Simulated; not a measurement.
# LaCoF3, PBE0: a self-consistent calculation at fixed positions

Program: an electronic-structure code (development build), plane waves with its own PAW datasets. The cell is a known structure type with other elements put in, then strained and with its atoms displaced. It was generated, and needn't be a real material.

## Input

Lengths are in Å, energies in eV and positions fractional. Keys for the starting density, mixing and convergence are left out.

```yaml
crystal:
  lattice:
    - [4.059446, -0.000945, 0.022783]
    - [-0.000945, 3.940543, -0.002199]
    - [0.022783, -0.002199, 3.783831]
  atoms:
    - { symbol: La, position: [0.056573, 0.958355, 0.933855] }
    - { symbol: Co, position: [0.483653, 0.495983, 0.44438], spin: 3.0 }
    - { symbol: F, position: [0.449631, 0.507786, 0.99951] }
    - { symbol: F, position: [0.964696, 0.489381, 0.451068] }
    - { symbol: F, position: [0.496755, 0.003922, 0.532018] }
kpoints:
  mp_grid: { grid: [3, 3, 3], shift: [0, 0, 0] }
magnetization:
  spin_polarized: true
scf:
  occupations: { method: fermi_dirac }
  lower_state_search: full
hamiltonian:
  pseudopotentials: { kind: paw }
  xc: pbe0
basis:
  ecutwfc: 420
```

## Result

The hybrid ran on the mesh above. Its free energy and density were then corrected to a 5×5×5 mesh, by adding the change that a PBE run showed between the two meshes.

- Free energy: -13804.1932 eV per cell, -2760.8386 eV per atom (its zero depends on the PAW datasets)
- Valence electrons: 49
- k-points at the start of the run: 14
- Spin: collinear
- Total spin moment of the cell: about 1.8 μB

Electrons near each atom are the smooth valence density's integral over a sphere (radii in Å: La 1.40, Co 1.39, F 0.96). The spheres may overlap, only waves up to 11 Å⁻¹ are summed, and the values aren't ionic charges. The spin moments are the program's own, from other spheres that don't overlap.

| Atom | Electrons | Spin moment, μB |
|---|---|---|
| La 1 | 8.25 | -0.07 |
| Co 2 | 17.81 | 1.67 |
| F 3 | 6.93 | 0.02 |
| F 4 | 6.80 | 0.04 |
| F 5 | 6.82 | 0.04 |

Long-wave Fourier components of the smooth valence density, as its integral over the cell times exp(-iG·r), in electrons:

| h k l | d, Å | Re | Im |
|---|---|---|---|
| 1 0 0 | 4.059 | -14.5 | -4.30 |
| 0 1 0 | 3.941 | -14.5 | 0.93 |
| 0 0 1 | 3.784 | -13.8 | -3.15 |
| 1 -1 0 | 2.828 | 9.73 | -0.31 |
| 1 1 0 | 2.827 | 10.6 | 1.15 |
| 1 0 1 | 2.784 | 10.1 | 0.29 |
| 1 0 -1 | 2.752 | 9.10 | -5.32 |
| 0 1 -1 | 2.731 | 9.47 | -6.26 |
| 0 1 1 | 2.728 | 8.39 | 9.81 |
| 1 -1 1 | 2.275 | 5.01 | -1.96 |
| 1 1 1 | 2.272 | 4.96 | -1.49 |
| 1 1 -1 | 2.257 | 4.62 | 3.36 |
| 1 -1 -1 | 2.256 | 3.79 | 3.14 |
| 2 0 0 | 2.030 | 22.0 | 5.36 |

This state isn't known to be the ground state. A hybrid can settle in a wrong state on a partly filled d or f shell, so these values are doubtful.
